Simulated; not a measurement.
# Er6B2, r2SCAN: a self-consistent calculation at fixed positions

Program: an electronic-structure code (development build), plane waves with its own PAW datasets. The cell is a known structure type with other elements put in, at an estimated volume. It was generated, and needn't be a real material.

## Input

Lengths are in Å, energies in eV and positions fractional. Keys for the starting density, mixing and convergence are left out.

```yaml
crystal:
  lattice:
    - [4.93199705, 0.0, 0.0]
    - [-2.46599853, 4.27124052, 0.0]
    - [0.0, 0.0, 8.81358604]
  atoms:
    - { symbol: Er, position: [0.0, 0.0, 0.25] }
    - { symbol: Er, position: [0.0, 0.0, 0.75] }
    - { symbol: Er, position: [0.3333, 0.6667, 0.5839] }
    - { symbol: Er, position: [0.6666, 0.3333, 0.0839] }
    - { symbol: Er, position: [0.3333, 0.6667, 0.9161] }
    - { symbol: Er, position: [0.6667, 0.3334, 0.4161] }
    - { symbol: B, position: [0.3333, 0.6667, 0.25] }
    - { symbol: B, position: [0.6666, 0.3333, 0.75] }
kpoints:
  mp_grid: { grid: [4, 4, 2], shift: [0.0, 0.0, 0.5] }
magnetization:
  spin_polarized: false
scf:
  occupations: { method: fermi_dirac, width: 0.0949 }
hamiltonian:
  pseudopotentials: { kind: paw }
  xc: r2scan
basis:
  ecutwfc: 500
```

## Result

- Free energy: -72891.0971 eV per cell, -9111.3871 eV per atom (its zero depends on the PAW datasets)
- Energy extrapolated to zero smearing: -72890.1514 eV per cell
- Valence electrons: 138
- k-points at the start of the run: 16
- Spin: not polarised

Electrons near each atom are the smooth valence density's integral over a sphere (radii in Å: Er 1.40, B 1.15). The spheres may overlap, only waves up to 11 Å⁻¹ are summed, and the values aren't ionic charges.

| Atom | Electrons |
|---|---|
| Er 1 | 20.05 |
| Er 2 | 20.05 |
| Er 3 | 20.09 |
| Er 4 | 20.09 |
| Er 5 | 20.09 |
| Er 6 | 20.09 |
| B 7 | 2.34 |
| B 8 | 2.34 |

Long-wave Fourier components of the smooth valence density, as its integral over the cell times exp(-iG·r), in electrons:

| h k l | d, Å | Re | Im |
|---|---|---|---|
| 0 0 2 | 4.407 | -4.82 | 0.00 |
| 0 1 0 | 4.271 | -2.07 | 0.01 |
| 1 -1 0 | 4.271 | -2.08 | -0.01 |
| 1 0 0 | 4.271 | -2.07 | -0.01 |
| 0 1 1 | 3.844 | -25.6 | 0.00 |
| 0 1 -1 | 3.844 | 25.6 | -0.01 |
| 1 -1 1 | 3.844 | -25.6 | -0.01 |
| 1 -1 -1 | 3.844 | 25.6 | 0.01 |
| 1 0 1 | 3.844 | 25.6 | 0.00 |
| 1 0 -1 | 3.844 | -25.6 | -0.01 |
| 0 1 2 | 3.067 | -42.4 | 0.00 |
| 0 1 -2 | 3.067 | -42.4 | 0.01 |
| 1 -1 2 | 3.067 | -42.4 | 0.00 |
| 1 -1 -2 | 3.067 | -42.4 | 0.00 |

This state isn't known to be the ground state.
